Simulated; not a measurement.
# N, r2SCAN: a self-consistent calculation at fixed positions

Program: an electronic-structure code (development build), plane waves with its own PAW datasets. The system is an isolated atom, molecule or cluster in a periodic box.

## Input

Lengths are in Å, energies in eV and positions fractional. Keys for the starting density, mixing and convergence are left out.

```yaml
crystal:
  lattice:
    - [9.14275, 0.0, 0.0]
    - [0.0, 9.112164, 0.0]
    - [0.0, 0.0, 9.191801]
  atoms:
    - { symbol: "N", position: [0.5, 0.5, 0.5], spin: 3.0 }
kpoints:
  mp_grid: { grid: [1, 1, 1], shift: [0.0, 0.0, 0.0] }
magnetization:
  spin_polarized: true
scf:
  occupations: { method: fermi_dirac }
hamiltonian:
  pseudopotentials: { kind: paw }
  xc: r2scan
basis:
  ecutwfc: 500
```

## Result

- Free energy: -380.0233 eV per cell, -380.0233 eV per atom (its zero depends on the PAW datasets)
- Energy extrapolated to zero smearing: -380.0233 eV per cell
- Valence electrons: 5
- k-points at the start of the run: 1
- Spin: collinear
- Total spin moment of the cell: about 3.0 μB

Electrons near each atom are the smooth valence density's integral over a sphere (radii in Å: N 1.02). The spheres may overlap, only waves up to 11 Å⁻¹ are summed, and the values aren't ionic charges. The spin moments are the program's own, from other spheres that don't overlap.

| Atom | Electrons | Spin moment, μB |
|---|---|---|
| N 1 | 4.05 | 3.00 |

Long-wave Fourier components of the smooth valence density, as its integral over the cell times exp(-iG·r), in electrons:

| h k l | d, Å | Re | Im |
|---|---|---|---|
| 0 0 1 | 9.192 | -4.74 | 0.00 |
| 1 0 0 | 9.143 | -4.74 | 0.00 |
| 0 1 0 | 9.112 | -4.74 | 0.00 |
| 1 0 1 | 6.482 | 4.50 | 0.00 |
| 1 0 -1 | 6.482 | 4.50 | 0.00 |
| 0 1 1 | 6.471 | 4.50 | 0.00 |
| 0 1 -1 | 6.471 | 4.50 | 0.00 |
| 1 1 0 | 6.454 | 4.50 | 0.00 |
| 1 -1 0 | 6.454 | 4.50 | 0.00 |
| 1 1 1 | 5.282 | -4.28 | 0.00 |
| 1 1 -1 | 5.282 | -4.28 | 0.00 |
| 1 -1 1 | 5.282 | -4.28 | 0.00 |
| 1 -1 -1 | 5.282 | -4.28 | 0.00 |
| 0 0 2 | 4.596 | 4.08 | 0.00 |

This state isn't known to be the ground state.
